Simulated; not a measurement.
# YPb3, HSE06 with spin-orbit coupling: a self-consistent calculation at fixed positions

Program: an electronic-structure code (development build), plane waves with its own PAW datasets. The cell is a known structure type with other elements put in, at an estimated volume. It was generated, and needn't be a real material.

## Input

Lengths are in Å, energies in eV and positions fractional. Keys for the starting density, mixing and convergence are left out.

```yaml
crystal:
  lattice:
    - [4.775745, 0.0, 0.0]
    - [0.0, 4.775745, 0.0]
    - [0.0, 0.0, 4.775745]
  atoms:
    - { symbol: "Y", position: [0.0, 0.0, 0.0] }
    - { symbol: Pb, position: [0.0, 0.5, 0.5] }
    - { symbol: Pb, position: [0.5, 0.0, 0.5] }
    - { symbol: Pb, position: [0.5, 0.5, 0.0] }
kpoints:
  mp_grid: { grid: [2, 2, 2], shift: [0, 0, 0] }
magnetization:
  noncollinear: true
  spin_orbit: true
scf:
  occupations: { method: cold, width: 0.0176 }
hamiltonian:
  pseudopotentials: { kind: paw_fr }
  xc: hse06
basis:
  ecutwfc: 420
```

## Result

The hybrid ran on the mesh above. Its free energy and density were then corrected to a 4×4×4 mesh, by adding the change that a PBE run showed between the two meshes.

- Free energy: -39613.9372 eV per cell, -9903.4843 eV per atom (its zero depends on the PAW datasets)
- Valence electrons: 53
- k-points at the start of the run: 4
- Spin: spinor wavefunctions, with every site's spin moment under 0.01 μB

Electrons near each atom are the smooth valence density's integral over a sphere (radii in Å: Y 1.40, Pb 1.40). The spheres may overlap, only waves up to 11 Å⁻¹ are summed, and the values aren't ionic charges.

| Atom | Electrons |
|---|---|
| Y 1 | 8.76 |
| Pb 2 | 12.13 |
| Pb 3 | 12.13 |
| Pb 4 | 12.13 |

Long-wave Fourier components of the smooth valence density, as its integral over the cell times exp(-iG·r), in electrons:

| h k l | d, Å | Re | Im |
|---|---|---|---|
| 0 0 1 | 4.776 | -2.90 | 0.00 |
| 0 1 0 | 4.776 | -2.90 | 0.00 |
| 1 0 0 | 4.776 | -2.90 | 0.00 |
| 0 1 1 | 3.377 | -2.64 | 0.00 |
| 0 1 -1 | 3.377 | -2.64 | 0.00 |
| 1 0 1 | 3.377 | -2.64 | 0.00 |
| 1 0 -1 | 3.377 | -2.64 | 0.00 |
| 1 1 0 | 3.377 | -2.64 | 0.00 |
| 1 -1 0 | 3.377 | -2.64 | 0.00 |
| 1 1 1 | 2.757 | 25.1 | 0.00 |
| 1 1 -1 | 2.757 | 25.1 | 0.00 |
| 1 -1 1 | 2.757 | 25.1 | 0.00 |
| 1 -1 -1 | 2.757 | 25.1 | 0.00 |
| 0 0 2 | 2.388 | 20.8 | 0.00 |

This state isn't known to be the ground state.
